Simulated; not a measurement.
# LaBAl2Rh2, r2SCAN: a self-consistent calculation at fixed positions

Program: an electronic-structure code (development build), plane waves with its own PAW datasets. The cell is a known structure type with other elements put in, then strained and with its atoms displaced. It was generated, and needn't be a real material.

## Input

Lengths are in Å, energies in eV and positions fractional. Keys for the starting density, mixing and convergence are left out.

```yaml
crystal:
  lattice:
    - [4.197298, -0.027861, 0.079717]
    - [-0.027861, 4.265414, -0.004887]
    - [0.107185, -0.006572, 5.807932]
  atoms:
    - { symbol: La, position: [0.977944, 0.01544, 0.499767] }
    - { symbol: B, position: [0.026787, 0.984681, 0.007378] }
    - { symbol: Al, position: [0.519241, 0.498673, 0.257793] }
    - { symbol: Al, position: [0.513071, 0.502095, 0.75897] }
    - { symbol: Rh, position: [0.009656, 0.509491, 0.002499] }
    - { symbol: Rh, position: [0.497314, 0.999257, 0.010002] }
kpoints:
  mp_grid: { grid: [4, 4, 3], shift: [0.0, 0.5, 0.5] }
magnetization:
  spin_polarized: false
scf:
  occupations: { method: fermi_dirac }
  lower_state_search: "off"
hamiltonian:
  pseudopotentials: { kind: paw }
  xc: r2scan
basis:
  ecutwfc: 500
```

## Result

- Free energy: -20336.7985 eV per cell, -3389.4664 eV per atom (its zero depends on the PAW datasets)
- Energy extrapolated to zero smearing: -20336.7226 eV per cell
- Valence electrons: 54
- k-points at the start of the run: 24
- Spin: not polarised

Electrons near each atom are the smooth valence density's integral over a sphere (radii in Å: La 1.40, B 1.15, Al 1.40, Rh 1.40). The spheres may overlap, only waves up to 11 Å⁻¹ are summed, and the values aren't ionic charges.

| Atom | Electrons |
|---|---|
| La 1 | 8.19 |
| B 2 | 3.04 |
| Al 3 | 2.27 |
| Al 4 | 2.27 |
| Rh 5 | 16.60 |
| Rh 6 | 16.61 |

Long-wave Fourier components of the smooth valence density, as its integral over the cell times exp(-iG·r), in electrons:

| h k l | d, Å | Re | Im |
|---|---|---|---|
| 0 0 1 | 5.805 | 24.1 | -1.30 |
| 0 1 0 | 4.265 | 5.65 | 0.45 |
| 1 0 0 | 4.195 | 5.51 | -0.22 |
| 1 0 1 | 3.462 | -3.28 | -1.44 |
| 0 1 -1 | 3.440 | -3.27 | 2.08 |
| 0 1 1 | 3.434 | -3.25 | 0.76 |
| 1 0 -1 | 3.341 | -3.10 | -2.34 |
| 1 -1 0 | 3.010 | -15.5 | 0.26 |
| 1 1 0 | 2.971 | -15.2 | 0.99 |
| 0 0 2 | 2.902 | 24.7 | -1.63 |
| 1 -1 1 | 2.704 | -21.6 | -0.47 |
| 1 1 1 | 2.672 | -21.3 | 1.44 |
| 1 -1 -1 | 2.642 | -20.9 | -1.82 |
| 1 1 -1 | 2.618 | -20.7 | 0.04 |

This state isn't known to be the ground state.
